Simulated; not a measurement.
# Mn2Se2, r2SCANh: a self-consistent calculation at fixed positions

Program: an electronic-structure code (development build), plane waves with its own PAW datasets. The cell matches entry 9008872 of the Crystallography Open Database, at 0.973 times its volume per atom.

## Input

Lengths are in Å, energies in eV and positions fractional. Keys for the starting density, mixing and convergence are left out.

```yaml
crystal:
  lattice:
    - [2.040964, 3.535048, 0.0]
    - [-2.040964, 3.535048, 0.0]
    - [0.0, 0.0, 6.657901]
  atoms:
    - { symbol: Mn, position: [0.33333, 0.33334, 0.0] }
    - { symbol: Mn, position: [0.66666, 0.66667, 0.5] }
    - { symbol: Se, position: [0.33333, 0.33334, 0.385] }
    - { symbol: Se, position: [0.66666, 0.66667, 0.885] }
kpoints:
  mp_grid: { grid: [3, 3, 2], shift: [0, 0, 0] }
magnetization:
  spin_polarized: false
scf:
  occupations: { method: fermi_dirac }
hamiltonian:
  pseudopotentials: { kind: paw }
  xc: r2scanh
basis:
  ecutwfc: 500
```

## Result

The hybrid ran on the mesh above. Its free energy and density were then corrected to a 5×5×3 mesh, by adding the change that an r2SCAN run showed between the two meshes.

- Free energy: -18758.6094 eV per cell, -4689.6523 eV per atom (its zero depends on the PAW datasets)
- Valence electrons: 62
- k-points at the start of the run: 6
- Spin: not polarised

Electrons near each atom are the smooth valence density's integral over a sphere (radii in Å: Mn 1.40, Se 1.40). The spheres may overlap, only waves up to 11 Å⁻¹ are summed, and the values aren't ionic charges.

| Atom | Electrons |
|---|---|
| Mn 1 | 14.22 |
| Mn 2 | 14.22 |
| Se 3 | 15.14 |
| Se 4 | 15.14 |

Long-wave Fourier components of the smooth valence density, as its integral over the cell times exp(-iG·r), in electrons:

| h k l | d, Å | Re | Im |
|---|---|---|---|
| 0 1 0 | 3.535 | -23.3 | 0.00 |
| 1 0 0 | 3.535 | -23.3 | 0.00 |
| 1 1 0 | 3.535 | -23.3 | 0.00 |
| 0 0 2 | 3.329 | 24.9 | 23.0 |
| 0 1 1 | 3.122 | -12.8 | -3.86 |
| 0 1 -1 | 3.122 | 12.8 | -3.86 |
| 1 0 1 | 3.122 | -12.8 | -3.86 |
| 1 0 -1 | 3.122 | 12.8 | -3.86 |
| 1 1 1 | 3.122 | 12.8 | 3.86 |
| 1 1 -1 | 3.122 | -12.8 | 3.86 |
| 0 1 2 | 2.424 | -10.2 | -9.14 |
| 0 1 -2 | 2.424 | -10.2 | 9.14 |
| 1 0 2 | 2.424 | -10.2 | -9.14 |
| 1 0 -2 | 2.424 | -10.2 | 9.14 |

This state isn't known to be the ground state.
